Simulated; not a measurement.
# Sr2IP, a composed functional: a self-consistent calculation at fixed positions

Program: an electronic-structure code (development build), plane waves with its own PAW datasets. The cell is a known structure type with other elements put in, at an estimated volume. It was generated, and needn't be a real material.

## Input

Lengths are in Å, energies in eV and positions fractional. Keys for the starting density, mixing and convergence are left out.

```yaml
crystal:
  lattice:
    - [4.44214, 0.0, 0.0]
    - [-2.22107, 3.847007, 0.0]
    - [-2.22107, 1.282336, 7.623445]
  atoms:
    - { symbol: Sr, position: [0.2297, 0.7703, 0.6891] }
    - { symbol: Sr, position: [0.7703, 0.2297, 0.3109] }
    - { symbol: I, position: [0.0, 0.0, 0.0] }
    - { symbol: P, position: [0.5, 0.5, 0.5] }
kpoints:
  mp_grid: { grid: [5, 5, 3], shift: [0.0, 0.0, 0.5] }
magnetization:
  spin_polarized: false
scf:
  occupations: { method: fermi_dirac }
  lower_state_search: "off"
hamiltonian:
  pseudopotentials: { kind: paw }
  xc: { exchange: rpw86, correlation: none }
basis:
  ecutwfc: 420
```

## Result

- Free energy: -15306.6419 eV per cell, -3826.6605 eV per atom (its zero depends on the PAW datasets)
- Energy extrapolated to zero smearing: -15306.6419 eV per cell
- Valence electrons: 42
- k-points at the start of the run: 24
- Spin: not polarised

Electrons near each atom are the smooth valence density's integral over a sphere (radii in Å: Sr 1.40, I 1.40, P 1.39). The spheres may overlap, only waves up to 11 Å⁻¹ are summed, and the values aren't ionic charges.

| Atom | Electrons |
|---|---|
| Sr 1 | 8.08 |
| Sr 2 | 8.08 |
| I 3 | 15.16 |
| P 4 | 4.65 |

Long-wave Fourier components of the smooth valence density, as its integral over the cell times exp(-iG·r), in electrons:

| h k l | d, Å | Re | Im |
|---|---|---|---|
| 0 0 1 | 7.623 | 4.56 | 0.00 |
| 0 0 2 | 3.812 | 6.57 | 0.00 |
| 0 1 0 | 3.794 | 10.6 | 0.00 |
| 1 0 0 | 3.794 | 10.6 | 0.00 |
| 1 -1 -1 | 3.794 | 10.6 | 0.00 |
| 1 -1 0 | 3.646 | 3.59 | 0.00 |
| 0 1 1 | 3.646 | 3.59 | 0.00 |
| 1 0 -1 | 3.646 | 3.59 | 0.00 |
| 1 0 1 | 3.192 | 21.6 | 0.00 |
| 1 -1 -2 | 3.192 | 21.6 | 0.00 |
| 0 1 -1 | 3.192 | 21.6 | 0.00 |
| 0 1 2 | 2.944 | 13.6 | 0.00 |
| 1 0 -2 | 2.944 | 13.6 | 0.00 |
| 1 -1 1 | 2.944 | 13.6 | 0.00 |

This state isn't known to be the ground state.
